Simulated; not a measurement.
# Ag2Nd2, PBE: a self-consistent calculation at fixed positions

Program: an electronic-structure code (development build), plane waves with its own PAW datasets. The cell matches entry 1509479 of the Crystallography Open Database, at 0.976 times its volume per atom.

## Input

Lengths are in Å, energies in eV and positions fractional. Keys for the starting density, mixing and convergence are left out.

```yaml
crystal:
  lattice:
    - [3.6995417, 0.0, 0.0]
    - [0.0, 7.39908339, 0.0]
    - [0.0, 0.0, 3.6995417]
  atoms:
    - { symbol: Ag, position: [0.0, 0.0, 0.0] }
    - { symbol: Ag, position: [0.0, 0.5, 0.0] }
    - { symbol: Nd, position: [0.5, 0.25, 0.5], spin: 3.0 }
    - { symbol: Nd, position: [0.5, 0.75, 0.5], spin: 3.0 }
kpoints:
  mp_grid: { grid: [5, 3, 5], shift: [0.0, 0.0, 0.0] }
magnetization:
  spin_polarized: true
scf:
  occupations: { method: fermi_dirac }
hamiltonian:
  pseudopotentials: { kind: paw }
  xc: pbe
basis:
  ecutwfc: 420
```

## Result

- Free energy: -29844.1307 eV per cell, -7461.0327 eV per atom (its zero depends on the PAW datasets)
- Energy extrapolated to zero smearing: -29843.9657 eV per cell
- Valence electrons: 66
- k-points at the start of the run: 38 (the crystal's symmetry wasn't imposed)
- Spin: collinear
- Total spin moment of the cell: about 7.6 μB

Electrons near each atom are the smooth valence density's integral over a sphere (radii in Å: Ag 1.40, Nd 1.40). The spheres may overlap, only waves up to 11 Å⁻¹ are summed, and the values aren't ionic charges. The spin moments are the program's own, from other spheres that don't overlap.

| Atom | Electrons | Spin moment, μB |
|---|---|---|
| Ag 1 | 18.12 | 0.05 |
| Ag 2 | 18.12 | 0.05 |
| Nd 3 | 11.57 | 3.48 |
| Nd 4 | 11.57 | 3.48 |

Long-wave Fourier components of the smooth valence density, as its integral over the cell times exp(-iG·r), in electrons:

| h k l | d, Å | Re | Im |
|---|---|---|---|
| 0 0 1 | 3.700 | 12.4 | 0.00 |
| 1 0 0 | 3.700 | 12.4 | 0.00 |
| 0 2 0 | 3.700 | 12.4 | 0.00 |
| 1 0 1 | 2.616 | 33.5 | 0.00 |
| 1 0 -1 | 2.616 | 33.5 | 0.00 |
| 0 2 1 | 2.616 | 33.5 | 0.00 |
| 0 2 -1 | 2.616 | 33.5 | 0.00 |
| 1 2 0 | 2.616 | 33.5 | 0.00 |
| 1 -2 0 | 2.616 | 33.5 | 0.00 |
| 1 2 1 | 2.136 | 10.3 | 0.00 |
| 1 2 -1 | 2.136 | 10.3 | 0.00 |
| 1 -2 1 | 2.136 | 10.3 | 0.00 |
| 1 -2 -1 | 2.136 | 10.3 | 0.00 |
| 0 0 2 | 1.850 | 20.0 | 0.00 |

This state isn't known to be the ground state. An open f shell has many self-consistent states, and a run often ends in a higher one.
